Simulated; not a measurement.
# Y4Te4, a composed functional: a self-consistent calculation at fixed positions

Program: an electronic-structure code (development build), plane waves with its own PAW datasets. The cell is strained, with displaced atoms. It was generated, and needn't be a real material.

## Input

Lengths are in Å, energies in eV and positions fractional. Keys for the starting density, mixing and convergence are left out.

```yaml
crystal:
  lattice:
    - [-3.189743, 3.209563, 6.238154]
    - [3.097799, -2.856551, 6.015677]
    - [3.165343, 3.054629, 0.065267]
  atoms:
    - { symbol: "Y", position: [0.25615, 0.249128, 0.027121] }
    - { symbol: "Y", position: [0.308364, 0.734819, 0.484359] }
    - { symbol: "Y", position: [0.810721, 0.200902, 0.489002] }
    - { symbol: "Y", position: [0.753095, 0.77303, 0.996231] }
    - { symbol: Te, position: [0.019872, 0.002395, 0.954235] }
    - { symbol: Te, position: [0.999758, 0.539816, 0.494147] }
    - { symbol: Te, position: [0.530952, 0.004786, 0.486216] }
    - { symbol: Te, position: [0.533804, 0.521165, 0.017498] }
kpoints:
  mp_grid: { grid: [3, 3, 4], shift: [0.0, 0.5, 0.5] }
magnetization:
  spin_polarized: false
scf:
  occupations: { method: fermi_dirac }
  lower_state_search: "off"
hamiltonian:
  pseudopotentials: { kind: paw }
  xc: { exchange: r2scan, correlation: pbe }
basis:
  ecutwfc: 500
```

## Result

- Free energy: -43426.2145 eV per cell, -5428.2768 eV per atom (its zero depends on the PAW datasets)
- Energy extrapolated to zero smearing: -43426.1388 eV per cell
- Valence electrons: 108
- k-points at the start of the run: 18
- Spin: not polarised

Electrons near each atom are the smooth valence density's integral over a sphere (radii in Å: Y 1.40, Te 1.40). The spheres may overlap, only waves up to 11 Å⁻¹ are summed, and the values aren't ionic charges.

| Atom | Electrons |
|---|---|
| Y 1 | 8.78 |
| Y 2 | 8.86 |
| Y 3 | 8.93 |
| Y 4 | 8.93 |
| Te 5 | 14.39 |
| Te 6 | 14.27 |
| Te 7 | 14.36 |
| Te 8 | 14.33 |

Long-wave Fourier components of the smooth valence density, as its integral over the cell times exp(-iG·r), in electrons:

| h k l | d, Å | Re | Im |
|---|---|---|---|
| 1 0 0 | 7.284 | 0.44 | 4.05 |
| 0 1 0 | 6.935 | 3.91 | 5.12 |
| 1 1 0 | 6.119 | -0.41 | -1.43 |
| 0 0 1 | 4.394 | -0.62 | -1.73 |
| 1 -1 0 | 4.361 | 2.87 | 5.29 |
| 0 1 1 | 3.793 | -1.79 | 2.50 |
| 1 0 -1 | 3.783 | -0.11 | -6.02 |
| 2 1 0 | 3.771 | -1.18 | 1.87 |
| 1 0 1 | 3.743 | -1.36 | 4.03 |
| 2 0 0 | 3.642 | 19.9 | -1.96 |
| 0 1 -1 | 3.635 | -0.22 | -4.95 |
| 1 2 0 | 3.623 | 0.97 | 1.18 |
| 1 1 1 | 3.623 | 17.2 | -3.75 |
| 1 1 -1 | 3.518 | 16.8 | -9.89 |

This state isn't known to be the ground state.
